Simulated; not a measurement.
# CrCo, a composed functional: a self-consistent calculation at fixed positions

Program: an electronic-structure code (development build), plane waves with its own PAW datasets. The cell is a known structure type with other elements put in, at an estimated volume. It was generated, and needn't be a real material.

## Input

Lengths are in Å, energies in eV and positions fractional. Keys for the starting density, mixing and convergence are left out.

```yaml
crystal:
  lattice:
    - [2.810075, 0.0, 0.0]
    - [0.0, 2.810075, 0.0]
    - [0.0, 0.0, 2.810075]
  atoms:
    - { symbol: Cr, position: [0.5, 0.5, 0.5], spin: 3.0 }
    - { symbol: Co, position: [0.0, 0.0, 0.0], spin: -3.0 }
kpoints:
  mp_grid: { grid: [6, 6, 6], shift: [0, 0, 0] }
magnetization:
  spin_polarized: true
scf:
  occupations: { method: cold, width: 0.0107 }
hamiltonian:
  pseudopotentials: { kind: paw }
  xc: { preset: r2scan0, exx: 0.309 }
basis:
  ecutwfc: 500
```

## Result

- Free energy: -8507.7762 eV per cell, -4253.8881 eV per atom (its zero depends on the PAW datasets)
- Energy extrapolated to zero smearing: -8507.7762 eV per cell
- Valence electrons: 31
- k-points at the start of the run: 20
- Spin: collinear
- Total spin moment of the cell: about 2.1 μB

Electrons near each atom are the smooth valence density's integral over a sphere (radii in Å: Cr 1.40, Co 1.39). The spheres may overlap, only waves up to 11 Å⁻¹ are summed, and the values aren't ionic charges. The spin moments are the program's own, from other spheres that don't overlap.

| Atom | Electrons | Spin moment, μB |
|---|---|---|
| Cr 1 | 13.87 | 3.22 |
| Co 2 | 17.18 | -1.45 |

Long-wave Fourier components of the smooth valence density, as the integral over the cell of the density times exp(-iG·r), in electrons:

| h k l | d, Å | Re | Im |
|---|---|---|---|
| 0 0 1 | 2.810 | 3.22 | 0.00 |
| 0 1 0 | 2.810 | 3.22 | 0.00 |
| 1 0 0 | 2.810 | 3.22 | 0.00 |
| 0 1 1 | 1.987 | 16.1 | 0.00 |
| 0 1 -1 | 1.987 | 16.1 | 0.00 |
| 1 0 1 | 1.987 | 16.1 | 0.00 |
| 1 0 -1 | 1.987 | 16.1 | 0.00 |
| 1 1 0 | 1.987 | 16.1 | 0.00 |
| 1 -1 0 | 1.987 | 16.1 | 0.00 |
| 1 1 1 | 1.622 | 2.67 | 0.00 |
| 1 1 -1 | 1.622 | 2.67 | 0.00 |
| 1 -1 1 | 1.622 | 2.67 | 0.00 |
| 1 -1 -1 | 1.622 | 2.67 | 0.00 |
| 0 0 2 | 1.405 | 10.5 | 0.00 |

This state isn't known to be the ground state.
